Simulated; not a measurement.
# PdMn3Ni, a composed functional: a self-consistent calculation at fixed positions

Program: an electronic-structure code (development build), plane waves with its own PAW datasets. The cell is a known structure type with other elements put in, at an estimated volume. It was generated, and needn't be a real material.

## Input

Lengths are in Å, energies in eV and positions fractional. Keys for the starting density, mixing and convergence are left out.

```yaml
crystal:
  lattice:
    - [4.001777, 0.0, 0.0]
    - [0.0, 4.001777, 0.0]
    - [0.0, 0.0, 4.001777]
  atoms:
    - { symbol: Pd, position: [0.0, 0.0, 0.0] }
    - { symbol: Mn, position: [0.0, 0.5, 0.5] }
    - { symbol: Mn, position: [0.5, 0.0, 0.5] }
    - { symbol: Mn, position: [0.5, 0.5, 0.0] }
    - { symbol: Ni, position: [0.5, 0.5, 0.5] }
kpoints:
  mp_grid: { grid: [5, 5, 5], shift: [0.5, 0.5, 0.5] }
magnetization:
  spin_polarized: false
scf:
  occupations: { method: fermi_dirac }
  lower_state_search: "off"
hamiltonian:
  pseudopotentials: { kind: paw }
  xc: { exchange: { pbe: 0.27, rpbe: 0.73 }, correlation: pbe }
basis:
  ecutwfc: 420
```

## Result

- Free energy: -24521.0071 eV per cell, -4904.2014 eV per atom (its zero depends on the PAW datasets)
- Energy extrapolated to zero smearing: -24520.8562 eV per cell
- Valence electrons: 81
- k-points at the start of the run: 10
- Spin: not polarised

Electrons near each atom are the smooth valence density's integral over a sphere (radii in Å: Pd 1.40, Mn 1.40, Ni 1.38). The spheres may overlap, only waves up to 11 Å⁻¹ are summed, and the values aren't ionic charges.

| Atom | Electrons |
|---|---|
| Pd 1 | 17.16 |
| Mn 2 | 15.26 |
| Mn 3 | 15.26 |
| Mn 4 | 15.26 |
| Ni 5 | 20.15 |

Long-wave Fourier components of the smooth valence density, as its integral over the cell times exp(-iG·r), in electrons:

| h k l | d, Å | Re | Im |
|---|---|---|---|
| 0 0 1 | 4.002 | -13.3 | 0.00 |
| 0 1 0 | 4.002 | -13.3 | 0.00 |
| 1 0 0 | 4.002 | -13.3 | 0.00 |
| 0 1 1 | 2.830 | 14.2 | 0.00 |
| 0 1 -1 | 2.830 | 14.2 | 0.00 |
| 1 0 1 | 2.830 | 14.2 | 0.00 |
| 1 0 -1 | 2.830 | 14.2 | 0.00 |
| 1 1 0 | 2.830 | 14.2 | 0.00 |
| 1 -1 0 | 2.830 | 14.2 | 0.00 |
| 1 1 1 | 2.310 | 23.0 | 0.00 |
| 1 1 -1 | 2.310 | 23.0 | 0.00 |
| 1 -1 1 | 2.310 | 23.0 | 0.00 |
| 1 -1 -1 | 2.310 | 23.0 | 0.00 |
| 0 0 2 | 2.001 | 40.2 | 0.00 |

This state isn't known to be the ground state.
